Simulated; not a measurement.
# Be5Au, PBEsol with spin-orbit coupling: a self-consistent calculation at fixed positions

Program: an electronic-structure code (development build), plane waves with its own PAW datasets. The cell is a known structure type with other elements put in, at an estimated volume, with no exact symmetry. It was generated, and needn't be a real material.

## Input

Lengths are in Å, energies in eV and positions fractional. Keys for the starting density, mixing and convergence are left out.

```yaml
crystal:
  lattice:
    - [0.00935707, 3.07611898, 3.0482342]
    - [2.94707947, 0.01165866, 3.04593261]
    - [2.92721107, 3.05394899, 0.03152706]
  atoms:
    - { symbol: Be, position: [0.604409, 0.66716, 0.607297] }
    - { symbol: Be, position: [0.142468, 0.602846, 0.623068] }
    - { symbol: Be, position: [0.621375, 0.640618, 0.12126] }
    - { symbol: Be, position: [0.632329, 0.111761, 0.636284] }
    - { symbol: Au, position: [0.007331, 0.986453, 0.004403] }
    - { symbol: Be, position: [0.228363, 0.256418, 0.24463] }
kpoints:
  mp_grid: { grid: [5, 5, 5], shift: [0.0, 0.5, 0.5] }
magnetization:
  noncollinear: true
  spin_orbit: true
scf:
  occupations: { method: fermi_dirac }
hamiltonian:
  pseudopotentials: { kind: paw_fr }
  xc: pbesol
basis:
  ecutwfc: 420
```

## Result

- Free energy: -13496.1431 eV per cell, -2249.3572 eV per atom (its zero depends on the PAW datasets)
- Energy extrapolated to zero smearing: -13496.1215 eV per cell
- Valence electrons: 29
- k-points at the start of the run: 63
- Spin: spinor wavefunctions, with every site's spin moment under 0.01 μB

Electrons near each atom are the smooth valence density's integral over a sphere (radii in Å: Be 1.31, Au 1.40). The spheres may overlap, only waves up to 11 Å⁻¹ are summed, and the values aren't ionic charges.

| Atom | Electrons |
|---|---|
| Be 1 | 2.58 |
| Be 2 | 2.53 |
| Be 3 | 2.56 |
| Be 4 | 2.55 |
| Au 5 | 18.25 |
| Be 6 | 1.98 |

Long-wave Fourier components of the smooth valence density, as its integral over the cell times exp(-iG·r), in electrons:

| h k l | d, Å | Re | Im |
|---|---|---|---|
| 1 1 1 | 3.491 | 11.7 | -0.31 |
| 1 0 0 | 3.476 | 11.8 | -0.27 |
| 0 1 0 | 3.474 | 12.0 | 1.76 |
| 0 0 1 | 3.443 | 11.8 | 0.07 |
| 1 0 1 | 3.059 | 11.4 | -0.96 |
| 1 1 0 | 3.031 | 11.0 | 0.40 |
| 0 1 1 | 2.932 | 10.9 | 0.67 |
| 2 1 1 | 2.165 | 8.11 | -0.25 |
| 0 1 -1 | 2.141 | 7.89 | 0.81 |
| 1 -1 0 | 2.121 | 7.74 | -0.84 |
| 1 2 1 | 2.118 | 7.78 | 0.77 |
| 1 1 2 | 2.113 | 7.78 | -0.12 |
| 1 0 -1 | 2.097 | 7.68 | -0.10 |
| 2 0 1 | 1.841 | 5.87 | -0.80 |

This state isn't known to be the ground state.
